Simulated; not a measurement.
# Ga3Zn3Nd3, PBE: a self-consistent calculation at fixed positions

Program: an electronic-structure code (development build), plane waves with its own PAW datasets. The cell is a known structure type with other elements put in, then strained and with its atoms displaced. It was generated, and needn't be a real material.

## Input

Lengths are in Å, energies in eV and positions fractional. Keys for the starting density, mixing and convergence are left out.

```yaml
crystal:
  lattice:
    - [3.634499, 6.366455, 0.031486]
    - [-3.822325, 6.474897, 0.006554]
    - [0.015105, 0.013306, 4.473604]
  atoms:
    - { symbol: Ga, position: [0.675135, 0.654063, 0.498252] }
    - { symbol: Ga, position: [0.331969, 0.340919, 0.488431] }
    - { symbol: Zn, position: [0.747658, 0.24121, 0.523521] }
    - { symbol: Zn, position: [0.244151, 0.036653, 0.475143] }
    - { symbol: Zn, position: [0.010995, 0.748321, 0.520535] }
    - { symbol: Ga, position: [0.980971, 0.030314, 0.003539] }
    - { symbol: Nd, position: [0.426179, 0.590623, 0.988886] }
    - { symbol: Nd, position: [0.5831, 0.006647, 0.983415] }
    - { symbol: Nd, position: [0.008984, 0.419486, 0.985494] }
kpoints:
  mp_grid: { grid: [3, 3, 4], shift: [0.0, 0.0, 0.0] }
magnetization:
  spin_polarized: false
scf:
  occupations: { method: fermi_dirac }
  lower_state_search: "off"
hamiltonian:
  pseudopotentials: { kind: paw }
  xc: pbe
basis:
  ecutwfc: 420
```

## Result

- Free energy: -43297.9270 eV per cell, -4810.8808 eV per atom (its zero depends on the PAW datasets)
- Energy extrapolated to zero smearing: -43296.9673 eV per cell
- Valence electrons: 117
- k-points at the start of the run: 19
- Spin: not polarised

Electrons near each atom are the smooth valence density's integral over a sphere (radii in Å: Ga 1.40, Zn 1.40, Nd 1.40). The spheres may overlap, only waves up to 11 Å⁻¹ are summed, and the values aren't ionic charges.

| Atom | Electrons |
|---|---|
| Ga 1 | 11.97 |
| Ga 2 | 12.04 |
| Zn 3 | 11.09 |
| Zn 4 | 11.08 |
| Zn 5 | 11.03 |
| Ga 6 | 11.90 |
| Nd 7 | 11.49 |
| Nd 8 | 11.49 |
| Nd 9 | 11.52 |

Long-wave Fourier components of the smooth valence density, as its integral over the cell times exp(-iG·r), in electrons:

| h k l | d, Å | Re | Im |
|---|---|---|---|
| 0 1 0 | 6.530 | 1.33 | -4.81 |
| 1 1 0 | 6.418 | 1.40 | 0.12 |
| 1 0 0 | 6.366 | 2.92 | 0.86 |
| 0 0 1 | 4.473 | -12.1 | 2.62 |
| 1 2 0 | 3.759 | 9.57 | -3.20 |
| 1 -1 0 | 3.727 | 12.2 | -0.42 |
| 0 1 -1 | 3.696 | 6.45 | 1.82 |
| 0 1 1 | 3.686 | 5.16 | -1.00 |
| 1 1 1 | 3.681 | 3.20 | -0.56 |
| 1 0 1 | 3.675 | 0.50 | 2.35 |
| 2 1 0 | 3.665 | 10.1 | 6.77 |
| 1 1 -1 | 3.660 | 7.72 | -2.70 |
| 1 0 -1 | 3.645 | 7.29 | 0.73 |
| 0 2 0 | 3.265 | 5.70 | -9.90 |

This state isn't known to be the ground state.
